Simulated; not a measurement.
# Zr6S8Sb2, a composed functional: a self-consistent calculation at fixed positions

Program: an electronic-structure code (development build), plane waves with its own PAW datasets. The cell is a known structure type with other elements put in, at an estimated volume. It was generated, and needn't be a real material.

## Input

Lengths are in Å, energies in eV and positions fractional. Keys for the starting density, mixing and convergence are left out.

```yaml
crystal:
  lattice:
    - [4.869824, 5.132136, 0.0]
    - [4.869824, -5.132136, 0.0]
    - [0.0, 0.0, -7.005781]
  atoms:
    - { symbol: Zr, position: [0.1931, 0.2533, 0.5114] }
    - { symbol: Zr, position: [0.8069, 0.7467, 0.0114] }
    - { symbol: Zr, position: [0.7467, 0.8069, 0.5114] }
    - { symbol: Zr, position: [0.2533, 0.1931, 0.0114] }
    - { symbol: S, position: [0.571, 0.429, 0.1639] }
    - { symbol: S, position: [0.429, 0.571, 0.6639] }
    - { symbol: S, position: [0.9091, 0.0909, 0.2235] }
    - { symbol: S, position: [0.0909, 0.9091, 0.7235] }
    - { symbol: Zr, position: [0.7007, 0.2993, 0.5192] }
    - { symbol: Zr, position: [0.2993, 0.7007, 0.0192] }
    - { symbol: S, position: [0.947, 0.4086, 0.8444] }
    - { symbol: S, position: [0.053, 0.5914, 0.3444] }
    - { symbol: S, position: [0.5914, 0.053, 0.8444] }
    - { symbol: S, position: [0.4086, 0.947, 0.3444] }
    - { symbol: Sb, position: [0.75467, 0.24533, 0.0196] }
    - { symbol: Sb, position: [0.24533, 0.75467, 0.5196] }
kpoints:
  mp_grid: { grid: [3, 3, 3], shift: [0.0, 0.0, 0.0] }
magnetization:
  spin_polarized: false
scf:
  occupations: { method: fermi_dirac }
  lower_state_search: "off"
hamiltonian:
  pseudopotentials: { kind: paw }
  xc: { exchange: { rpbe: 0.67, slater: 0.33 }, correlation: pbe }
basis:
  ecutwfc: 420
```

## Result

- Free energy: -44775.3695 eV per cell, -2798.4606 eV per atom (its zero depends on the PAW datasets)
- Energy extrapolated to zero smearing: -44775.1050 eV per cell
- Valence electrons: 150
- k-points at the start of the run: 8
- Spin: not polarised

Electrons near each atom are the smooth valence density's integral over a sphere (radii in Å: Zr 1.40, S 1.32, Sb 1.40). The spheres may overlap, only waves up to 11 Å⁻¹ are summed, and the values aren't ionic charges.

| Atom | Electrons |
|---|---|
| Zr 1 | 9.84 |
| Zr 2 | 9.84 |
| Zr 3 | 9.84 |
| Zr 4 | 9.84 |
| S 5 | 5.56 |
| S 6 | 5.56 |
| S 7 | 5.57 |
| S 8 | 5.57 |
| Zr 9 | 9.84 |
| Zr 10 | 9.84 |
| S 11 | 5.55 |
| S 12 | 5.55 |
| S 13 | 5.55 |
| S 14 | 5.55 |
| Sb 15 | 14.23 |
| Sb 16 | 14.23 |

Long-wave Fourier components of the smooth valence density, as its integral over the cell times exp(-iG·r), in electrons:

| h k l | d, Å | Re | Im |
|---|---|---|---|
| 0 1 0 | 7.065 | 1.73 | 0.00 |
| 1 0 0 | 7.065 | 1.73 | 0.00 |
| 1 -1 0 | 5.132 | -13.1 | 0.00 |
| 0 1 1 | 4.975 | -2.34 | -12.6 |
| 0 1 -1 | 4.975 | 2.34 | -12.6 |
| 1 0 1 | 4.975 | 2.34 | 12.6 |
| 1 0 -1 | 4.975 | -2.34 | 12.6 |
| 1 1 0 | 4.870 | 14.5 | 0.00 |
| 1 -1 1 | 4.140 | -0.82 | -1.14 |
| 1 -1 -1 | 4.140 | 0.82 | -1.14 |
| 0 2 0 | 3.533 | -41.1 | 0.00 |
| 2 0 0 | 3.533 | -41.1 | 0.00 |
| 0 0 2 | 3.503 | 45.9 | -7.96 |
| 1 -2 0 | 3.228 | 7.99 | 0.00 |

This state isn't known to be the ground state.
